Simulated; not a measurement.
# Nb2O10P2, a composed functional: a self-consistent calculation at fixed positions

Program: an electronic-structure code (development build), plane waves with its own PAW datasets. The cell matches entry 1517728 of the Crystallography Open Database, at 1.044 times its volume per atom.

## Input

Lengths are in Å, energies in eV and positions fractional. Keys for the starting density, mixing and convergence are left out.

```yaml
crystal:
  lattice:
    - [6.49704177, 0.0, 0.0]
    - [0.0, 6.49704177, 0.0]
    - [0.0, 0.0, 4.18840293]
  atoms:
    - { symbol: Nb, position: [0.25, 0.25, 0.7815] }
    - { symbol: Nb, position: [0.75, 0.75, 0.2185] }
    - { symbol: O, position: [0.25, 0.25, 0.2046] }
    - { symbol: O, position: [0.75, 0.75, 0.7954] }
    - { symbol: P, position: [0.25, 0.75, 0.5] }
    - { symbol: P, position: [0.75, 0.25, 0.5] }
    - { symbol: O, position: [0.75, 0.4443, 0.2876] }
    - { symbol: O, position: [0.0557, 0.75, 0.2876] }
    - { symbol: O, position: [0.75, 0.0557, 0.2876] }
    - { symbol: O, position: [0.4443, 0.75, 0.2876] }
    - { symbol: O, position: [0.25, 0.5557, 0.7124] }
    - { symbol: O, position: [0.5557, 0.25, 0.7124] }
    - { symbol: O, position: [0.25, 0.9443, 0.7124] }
    - { symbol: O, position: [0.9443, 0.25, 0.7124] }
kpoints:
  mp_grid: { grid: [3, 3, 4], shift: [0.0, 0.0, 0.5] }
magnetization:
  spin_polarized: false
scf:
  occupations: { method: fermi_dirac }
  lower_state_search: "off"
hamiltonian:
  pseudopotentials: { kind: paw }
  xc:
    exchange: { pbe: { weight: 1.0, kappa: 0.508, mu: 0.218 } }
    correlation: pbesol
basis:
  ecutwfc: 420
```

## Result

- Free energy: -16291.7408 eV per cell, -1163.6958 eV per atom (its zero depends on the PAW datasets)
- Energy extrapolated to zero smearing: -16291.7408 eV per cell
- Valence electrons: 96
- k-points at the start of the run: 6
- Spin: not polarised

Electrons near each atom are the smooth valence density's integral over a sphere (radii in Å: Nb 1.40, O 0.95, P 1.39). The spheres may overlap, only waves up to 11 Å⁻¹ are summed, and the values aren't ionic charges.

| Atom | Electrons |
|---|---|
| Nb 1 | 12.00 |
| Nb 2 | 12.00 |
| O 3 | 5.71 |
| O 4 | 5.71 |
| P 5 | 9.53 |
| P 6 | 9.53 |
| O 7 | 5.92 |
| O 8 | 5.92 |
| O 9 | 5.92 |
| O 10 | 5.92 |
| O 11 | 5.92 |
| O 12 | 5.92 |
| O 13 | 5.92 |
| O 14 | 5.92 |

Long-wave Fourier components of the smooth valence density, as its integral over the cell times exp(-iG·r), in electrons:

| h k l | d, Å | Re | Im |
|---|---|---|---|
| 1 1 0 | 4.594 | -8.68 | 0.00 |
| 1 -1 0 | 4.594 | 8.68 | 0.00 |
| 0 0 1 | 4.188 | -8.41 | 0.00 |
| 0 1 1 | 3.520 | 18.1 | 0.00 |
| 0 1 -1 | 3.520 | -18.1 | 0.00 |
| 1 0 1 | 3.520 | 18.1 | 0.00 |
| 1 0 -1 | 3.520 | -18.1 | 0.00 |
| 0 2 0 | 3.248 | -31.4 | 0.00 |
| 2 0 0 | 3.248 | -31.4 | 0.00 |
| 1 1 1 | 3.095 | -11.4 | 0.00 |
| 1 1 -1 | 3.095 | -11.4 | 0.00 |
| 1 -1 1 | 3.095 | 11.4 | 0.00 |
| 1 -1 -1 | 3.095 | 11.4 | 0.00 |
| 0 2 1 | 2.567 | -1.69 | 0.00 |

This state isn't known to be the ground state.
